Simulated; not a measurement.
# Sb2As2O8, PBE: a self-consistent calculation at fixed positions

Program: an electronic-structure code (development build), plane waves with its own PAW datasets. The cell is a known structure type with other elements put in, then strained and with its atoms displaced. It was generated, and needn't be a real material.

## Input

Lengths are in Å, energies in eV and positions fractional. Keys for the starting density, mixing and convergence are left out.

```yaml
crystal:
  lattice:
    - [-0.007518, 5.004319, -0.002519]
    - [5.00687, -0.007518, 0.000404]
    - [2.499211, 2.501302, -5.769752]
  atoms:
    - { symbol: Sb, position: [0.504185, 0.497975, 0.009079] }
    - { symbol: Sb, position: [0.241295, 0.750521, 0.497863] }
    - { symbol: As, position: [8.1e-05, 0.994778, 0.995712] }
    - { symbol: As, position: [0.761337, 0.24798, 0.495424] }
    - { symbol: O, position: [0.228205, 0.287451, 0.837166] }
    - { symbol: O, position: [0.044137, 0.177619, 0.339996] }
    - { symbol: O, position: [0.927645, 0.872995, 0.835516] }
    - { symbol: O, position: [0.614734, 0.469085, 0.345574] }
    - { symbol: O, position: [0.528175, 0.963904, 0.646122] }
    - { symbol: O, position: [0.699704, 0.063812, 0.157698] }
    - { symbol: O, position: [0.834604, 0.383329, 0.655425] }
    - { symbol: O, position: [0.138102, 0.775323, 0.154656] }
kpoints:
  mp_grid: { grid: [4, 4, 3], shift: [0.5, 0.0, 0.0] }
magnetization:
  spin_polarized: false
scf:
  occupations: { method: fermi_dirac }
  lower_state_search: "off"
hamiltonian:
  pseudopotentials: { kind: paw }
  xc: pbe
basis:
  ecutwfc: 420
```

## Result

- Free energy: -27210.8274 eV per cell, -2267.5689 eV per atom (its zero depends on the PAW datasets)
- Energy extrapolated to zero smearing: -27210.8274 eV per cell
- Valence electrons: 108
- k-points at the start of the run: 24
- Spin: not polarised

Electrons near each atom are the smooth valence density's integral over a sphere (radii in Å: Sb 1.40, As 1.40, O 0.95). The spheres may overlap, only waves up to 11 Å⁻¹ are summed, and the values aren't ionic charges.

| Atom | Electrons |
|---|---|
| Sb 1 | 12.58 |
| Sb 2 | 12.60 |
| As 3 | 18.43 |
| As 4 | 18.67 |
| O 5 | 5.89 |
| O 6 | 5.97 |
| O 7 | 5.94 |
| O 8 | 5.91 |
| O 9 | 5.93 |
| O 10 | 5.86 |
| O 11 | 5.88 |
| O 12 | 5.91 |

Long-wave Fourier components of the smooth valence density, as its integral over the cell times exp(-iG·r), in electrons:

| h k l | d, Å | Re | Im |
|---|---|---|---|
| 0 0 1 | 5.769 | -0.73 | -0.84 |
| 0 1 0 | 4.593 | 7.58 | -6.94 |
| 0 1 1 | 4.593 | 6.47 | 8.00 |
| 1 0 1 | 4.593 | 5.15 | -4.68 |
| 1 0 0 | 4.589 | 8.11 | 6.72 |
| 1 -1 0 | 3.545 | -0.12 | -0.07 |
| 1 1 1 | 3.534 | 0.23 | -0.80 |
| 1 0 2 | 3.051 | 4.61 | 6.88 |
| 0 1 -1 | 3.050 | 4.73 | 4.71 |
| 0 1 2 | 3.050 | 5.74 | -2.95 |
| 1 0 -1 | 3.048 | 3.56 | -6.42 |
| 1 -1 1 | 3.021 | 39.4 | -0.43 |
| 1 -1 -1 | 3.019 | 40.4 | -1.70 |
| 1 1 2 | 3.014 | 39.8 | 1.14 |

This state isn't known to be the ground state.
